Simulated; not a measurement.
# FeC2N2S2Co, PBE: a self-consistent calculation at fixed positions

Program: an electronic-structure code (development build), plane waves with its own PAW datasets. The cell is a crystal's, with a point defect. It was generated, and needn't be a real material.

## Input

Lengths are in Å, energies in eV and positions fractional. Keys for the starting density, mixing and convergence are left out.

```yaml
crystal:
  lattice:
    - [4.0e-05, 3.874764, -0.000153]
    - [5.503105, -1.937325, -3.6e-05]
    - [1.65712, 0.000261, -6.168172]
  atoms:
    - { symbol: Fe, position: [0.0088, 0.022189, 0.996896] }
    - { symbol: C, position: [0.792167, 0.509158, 0.768214] }
    - { symbol: C, position: [0.231951, 0.49241, 0.216349] }
    - { symbol: "N", position: [0.869685, 0.738315, 0.80745] }
    - { symbol: "N", position: [0.099577, 0.294941, 0.145054] }
    - { symbol: S, position: [0.595217, 0.237289, 0.707787] }
    - { symbol: S, position: [0.390953, 0.769997, 0.255881] }
    - { symbol: Co, position: [0.95806, 0.940882, 0.521329] }
kpoints:
  mp_grid: { grid: [5, 4, 3], shift: [0.0, 0.5, 0.5] }
magnetization:
  spin_polarized: false
scf:
  occupations: { method: fermi_dirac }
  lower_state_search: "off"
hamiltonian:
  pseudopotentials: { kind: paw }
  xc: pbe
basis:
  ecutwfc: 420
```

## Result

- Free energy: -12673.5733 eV per cell, -1584.1967 eV per atom (its zero depends on the PAW datasets)
- Energy extrapolated to zero smearing: -12673.3887 eV per cell
- Valence electrons: 63
- k-points at the start of the run: 30
- Spin: not polarised

Electrons near each atom are the smooth valence density's integral over a sphere (radii in Å: Fe 1.40, C 1.06, N 1.02, S 1.32, Co 1.39). The spheres may overlap, only waves up to 11 Å⁻¹ are summed, and the values aren't ionic charges.

| Atom | Electrons |
|---|---|
| Fe 1 | 15.36 |
| C 2 | 4.23 |
| C 3 | 4.49 |
| N 4 | 5.03 |
| N 5 | 5.07 |
| S 6 | 5.56 |
| S 7 | 5.66 |
| Co 8 | 16.31 |

Long-wave Fourier components of the smooth valence density, as its integral over the cell times exp(-iG·r), in electrons:

| h k l | d, Å | Re | Im |
|---|---|---|---|
| 0 0 1 | 6.168 | 3.16 | 2.96 |
| 0 1 0 | 5.315 | 21.0 | 3.77 |
| 0 1 1 | 4.670 | -2.00 | -4.80 |
| 1 -1 0 | 3.640 | 24.7 | 0.12 |
| 1 0 0 | 3.640 | 27.0 | 3.10 |
| 0 1 -1 | 3.592 | -1.01 | -9.18 |
| 1 0 1 | 3.265 | -9.69 | -2.80 |
| 1 -1 -1 | 3.265 | -13.0 | 1.00 |
| 0 0 2 | 3.084 | 11.3 | -5.63 |
| 0 1 2 | 3.031 | 21.2 | -0.87 |
| 1 -1 1 | 3.020 | 13.7 | 7.21 |
| 1 0 -1 | 3.020 | 14.1 | -6.93 |
| 0 2 1 | 2.709 | 2.18 | -9.43 |
| 0 2 0 | 2.657 | 13.0 | 6.45 |

This state isn't known to be the ground state.
